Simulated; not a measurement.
# Bi2Na6, r2SCAN: a self-consistent calculation at fixed positions

Program: an electronic-structure code (development build), plane waves with its own PAW datasets. The cell is strained, with displaced atoms. It was generated, and needn't be a real material.

## Input

Lengths are in Å, energies in eV and positions fractional. Keys for the starting density, mixing and convergence are left out.

```yaml
crystal:
  lattice:
    - [5.668303, 0.150884, 0.019033]
    - [-2.703482, 4.936794, -0.085333]
    - [0.03373, -0.155149, 9.736769]
  atoms:
    - { symbol: Bi, position: [0.328441, 0.664085, 0.258112] }
    - { symbol: Bi, position: [0.733254, 0.319689, 0.752077] }
    - { symbol: Na, position: [0.056268, 0.978787, 0.232054] }
    - { symbol: Na, position: [0.014308, 0.965925, 0.761252] }
    - { symbol: Na, position: [0.358097, 0.658878, 0.603152] }
    - { symbol: Na, position: [0.654447, 0.303798, 0.075742] }
    - { symbol: Na, position: [0.350441, 0.634585, 0.932161] }
    - { symbol: Na, position: [0.665289, 0.362205, 0.42377] }
kpoints:
  mp_grid: { grid: [4, 4, 2], shift: [0.5, 0.5, 0.0] }
magnetization:
  spin_polarized: false
scf:
  occupations: { method: fermi_dirac }
  lower_state_search: "off"
hamiltonian:
  pseudopotentials: { kind: paw }
  xc: r2scan
basis:
  ecutwfc: 500
```

## Result

- Free energy: -33757.3047 eV per cell, -4219.6631 eV per atom (its zero depends on the PAW datasets)
- Energy extrapolated to zero smearing: -33757.3027 eV per cell
- Valence electrons: 84
- k-points at the start of the run: 16
- Spin: not polarised

Electrons near each atom are the smooth valence density's integral over a sphere (radii in Å: Bi 1.40, Na 1.40). The spheres may overlap, only waves up to 11 Å⁻¹ are summed, and the values aren't ionic charges.

| Atom | Electrons |
|---|---|
| Bi 1 | 12.90 |
| Bi 2 | 12.90 |
| Na 3 | 8.25 |
| Na 4 | 8.23 |
| Na 5 | 8.19 |
| Na 6 | 8.20 |
| Na 7 | 8.20 |
| Na 8 | 8.18 |

Long-wave Fourier components of the smooth valence density, as the integral over the cell of the density times exp(-iG·r), in electrons:

| h k l | d, Å | Re | Im |
|---|---|---|---|
| 0 0 1 | 9.733 | 2.02 | 0.87 |
| 1 0 0 | 5.044 | -9.70 | -1.21 |
| 0 1 0 | 5.005 | -12.9 | 1.20 |
| 0 0 2 | 4.867 | -22.5 | -0.73 |
| 1 -1 0 | 4.821 | -13.0 | -0.54 |
| 0 1 -1 | 4.509 | -4.68 | -1.31 |
| 1 0 -1 | 4.494 | 11.9 | -4.39 |
| 1 0 1 | 4.463 | -9.99 | 2.77 |
| 0 1 1 | 4.395 | 9.17 | -1.75 |
| 1 -1 1 | 4.358 | 0.51 | -1.33 |
| 1 -1 -1 | 4.283 | -0.29 | 2.89 |
| 0 1 -2 | 3.545 | -13.2 | -0.93 |
| 1 0 -2 | 3.517 | -15.3 | 3.06 |
| 1 0 2 | 3.487 | -17.5 | 4.06 |

This state isn't known to be the ground state.
